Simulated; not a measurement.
# RhTi, PBE with spin-orbit coupling: a self-consistent calculation at fixed positions

Program: an electronic-structure code (development build), plane waves with its own PAW datasets. The cell is a known structure type with other elements put in, then strained and with its atoms displaced. It was generated, and needn't be a real material.

## Input

Lengths are in Å, energies in eV and positions fractional. Keys for the starting density, mixing and convergence are left out.

```yaml
crystal:
  lattice:
    - [2.777354, 0.038722, -0.032421]
    - [0.038722, 2.846859, 0.008073]
    - [-0.038196, 0.009511, 3.401783]
  atoms:
    - { symbol: Rh, position: [0.000391, 0.054926, 0.024906] }
    - { symbol: Ti, position: [0.512182, 0.526216, 0.506539] }
kpoints:
  mp_grid: { grid: [6, 6, 5], shift: [0.0, 0.0, 0.0] }
magnetization:
  noncollinear: true
  spin_orbit: true
scf:
  occupations: { method: gaussian, width: 0.2474 }
hamiltonian:
  pseudopotentials: { kind: paw_fr }
  xc: pbe
basis:
  ecutwfc: 420
```

## Result

- Free energy: -8905.6568 eV per cell, -4452.8284 eV per atom (its zero depends on the PAW datasets)
- Energy extrapolated to zero smearing: -8905.6322 eV per cell
- Valence electrons: 29
- k-points at the start of the run: 92
- Spin: spinor wavefunctions, with every site's spin moment under 0.01 μB

Electrons near each atom are the smooth valence density's integral over a sphere (radii in Å: Rh 1.40, Ti 1.40). The spheres may overlap, only waves up to 11 Å⁻¹ are summed, and the values aren't ionic charges.

| Atom | Electrons |
|---|---|
| Rh 1 | 16.67 |
| Ti 2 | 11.41 |

Long-wave Fourier components of the smooth valence density, as its integral over the cell times exp(-iG·r), in electrons:

| h k l | d, Å | Re | Im |
|---|---|---|---|
| 0 0 1 | 3.401 | 3.60 | -1.52 |
| 0 1 0 | 2.846 | 2.74 | -2.34 |
| 1 0 0 | 2.776 | 3.19 | 0.51 |
| 0 1 1 | 2.189 | 11.9 | -4.73 |
| 0 1 -1 | 2.176 | 12.6 | -2.06 |
| 1 0 -1 | 2.175 | 12.7 | 0.96 |
| 1 0 1 | 2.127 | 12.3 | -1.76 |
| 1 1 0 | 2.015 | 11.0 | -3.46 |
| 1 -1 0 | 1.960 | 10.7 | 2.58 |
| 1 1 -1 | 1.743 | 1.24 | -0.20 |
| 1 1 1 | 1.724 | 0.73 | -1.37 |
| 1 -1 -1 | 1.714 | 0.60 | 1.90 |
| 0 0 2 | 1.700 | 8.44 | -1.83 |
| 1 -1 1 | 1.684 | 1.04 | 0.72 |

This state isn't known to be the ground state.
